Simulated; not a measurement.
# Lu2I2S2, a composed functional: a self-consistent calculation at fixed positions

Program: an electronic-structure code (development build), plane waves with its own PAW datasets. The cell is disordered. It was generated, and needn't be a real material.

## Input

Lengths are in Å, energies in eV and positions fractional. Keys for the starting density, mixing and convergence are left out.

```yaml
crystal:
  lattice:
    - [5.775457, 0.062201, -0.082221]
    - [0.385617, 5.432816, 0.218136]
    - [1.295394, -0.886145, 5.668311]
  atoms:
    - { symbol: Lu, position: [0.010691, 0.906271, 0.451947] }
    - { symbol: Lu, position: [0.579748, 0.525508, 0.281661] }
    - { symbol: I, position: [0.311277, 0.770886, 0.894546] }
    - { symbol: I, position: [0.141898, 0.30396, 0.072184] }
    - { symbol: S, position: [0.122518, 0.417211, 0.631399] }
    - { symbol: S, position: [0.475165, 0.084716, 0.567219] }
kpoints:
  mp_grid: { grid: [3, 4, 3], shift: [0.0, 0.0, 0.0] }
magnetization:
  spin_polarized: false
scf:
  occupations: { method: fermi_dirac }
  lower_state_search: "off"
hamiltonian:
  pseudopotentials: { kind: paw }
  xc: { exchange: { slater: 0.57, pbe: 0.43 }, correlation: lda }
basis:
  ecutwfc: 420
```

## Result

- Free energy: -45943.6758 eV per cell, -7657.2793 eV per atom (its zero depends on the PAW datasets)
- Energy extrapolated to zero smearing: -45943.6172 eV per cell
- Valence electrons: 96
- k-points at the start of the run: 19
- Spin: not polarised

Electrons near each atom are the smooth valence density's integral over a sphere (radii in Å: Lu 1.40, I 1.40, S 1.32). The spheres may overlap, only waves up to 11 Å⁻¹ are summed, and the values aren't ionic charges.

| Atom | Electrons |
|---|---|
| Lu 1 | 22.66 |
| Lu 2 | 22.63 |
| I 3 | 15.19 |
| I 4 | 15.16 |
| S 5 | 5.28 |
| S 6 | 5.21 |

Long-wave Fourier components of the smooth valence density, as its integral over the cell times exp(-iG·r), in electrons:

| h k l | d, Å | Re | Im |
|---|---|---|---|
| 0 0 1 | 5.718 | -8.71 | -19.9 |
| 1 0 0 | 5.624 | 4.97 | -19.6 |
| 0 1 0 | 5.397 | -6.22 | 11.4 |
| 1 0 1 | 4.524 | 3.91 | -11.7 |
| 0 1 -1 | 4.173 | -10.9 | -24.8 |
| 1 1 0 | 4.112 | 24.3 | -10.3 |
| 0 1 1 | 3.717 | -18.4 | 6.71 |
| 1 -1 0 | 3.707 | 23.8 | -3.68 |
| 1 0 -1 | 3.639 | -23.2 | -20.3 |
| 1 -1 1 | 3.481 | -26.1 | -9.86 |
| 1 1 1 | 3.453 | -22.6 | -27.8 |
| 1 1 -1 | 3.235 | -7.37 | -3.87 |
| 0 0 2 | 2.859 | 8.10 | 13.6 |
| 1 -1 -1 | 2.838 | -8.99 | 48.3 |

This state isn't known to be the ground state.
